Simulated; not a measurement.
# Fe2Cl2O2, a composed functional: a self-consistent calculation at fixed positions

Program: an electronic-structure code (development build), plane waves with its own PAW datasets. The cell matches entry 1010645 of the Crystallography Open Database, at 0.972 times its volume per atom.

## Input

Lengths are in Å, energies in eV and positions fractional. Keys for the starting density, mixing and convergence are left out.

```yaml
crystal:
  lattice:
    - [3.7146458, 0.0, 0.0]
    - [0.0, 7.57787743, 0.0]
    - [0.0, 0.0, 3.2688883]
  atoms:
    - { symbol: Fe, position: [0.0, 0.097, 0.5], spin: 4.0 }
    - { symbol: Fe, position: [0.5, 0.903, 0.0], spin: -4.0 }
    - { symbol: Cl, position: [0.0, 0.305, 0.0] }
    - { symbol: Cl, position: [0.5, 0.695, 0.5] }
    - { symbol: O, position: [0.0, 0.917, 0.0] }
    - { symbol: O, position: [0.5, 0.083, 0.5] }
kpoints:
  mp_grid: { grid: [5, 3, 6], shift: [0, 0, 0] }
magnetization:
  spin_polarized: true
scf:
  occupations: { method: gaussian, width: 0.0889 }
hamiltonian:
  pseudopotentials: { kind: paw }
  xc:
    exchange: pbe
    correlation: pbe
    exx: { coeff: 0.108, omega: 0.149 }
basis:
  ecutwfc: 420
```

## Result

- Free energy: -12254.4111 eV per cell, -2042.4019 eV per atom (its zero depends on the PAW datasets)
- Energy extrapolated to zero smearing: -12254.4111 eV per cell
- Valence electrons: 58
- k-points at the start of the run: 24
- Spin: collinear
- Total spin moment of the cell: about 0.0 μB

Electrons near each atom are the smooth valence density's integral over a sphere (radii in Å: Fe 1.40, Cl 1.28, O 0.95). The spheres may overlap, only waves up to 11 Å⁻¹ are summed, and the values aren't ionic charges. The spin moments are the program's own, from other spheres that don't overlap.

| Atom | Electrons | Spin moment, μB |
|---|---|---|
| Fe 1 | 16.17 | 3.68 |
| Fe 2 | 16.17 | -3.68 |
| Cl 3 | 6.32 | 0.23 |
| Cl 4 | 6.32 | -0.23 |
| O 5 | 5.80 | -0.09 |
| O 6 | 5.80 | 0.09 |

Long-wave Fourier components of the smooth valence density, as its integral over the cell times exp(-iG·r), in electrons:

| h k l | d, Å | Re | Im |
|---|---|---|---|
| 0 1 0 | 7.578 | 30.0 | 0.00 |
| 0 2 0 | 3.789 | 6.55 | 0.00 |
| 1 1 0 | 3.336 | 0.00 | -16.3 |
| 1 -1 0 | 3.336 | 0.00 | 16.3 |
| 0 1 1 | 3.002 | 0.00 | 10.6 |
| 0 1 -1 | 3.002 | 0.00 | 10.6 |
| 1 2 0 | 2.652 | 0.00 | -8.94 |
| 1 -2 0 | 2.652 | 0.00 | 8.94 |
| 0 3 0 | 2.526 | -0.67 | 0.00 |
| 0 2 1 | 2.475 | 0.00 | 28.5 |
| 0 2 -1 | 2.475 | 0.00 | 28.5 |
| 1 0 1 | 2.454 | -7.08 | 0.00 |
| 1 0 -1 | 2.454 | -7.08 | 0.00 |
| 1 1 1 | 2.335 | -10.7 | 0.00 |

This state isn't known to be the ground state.
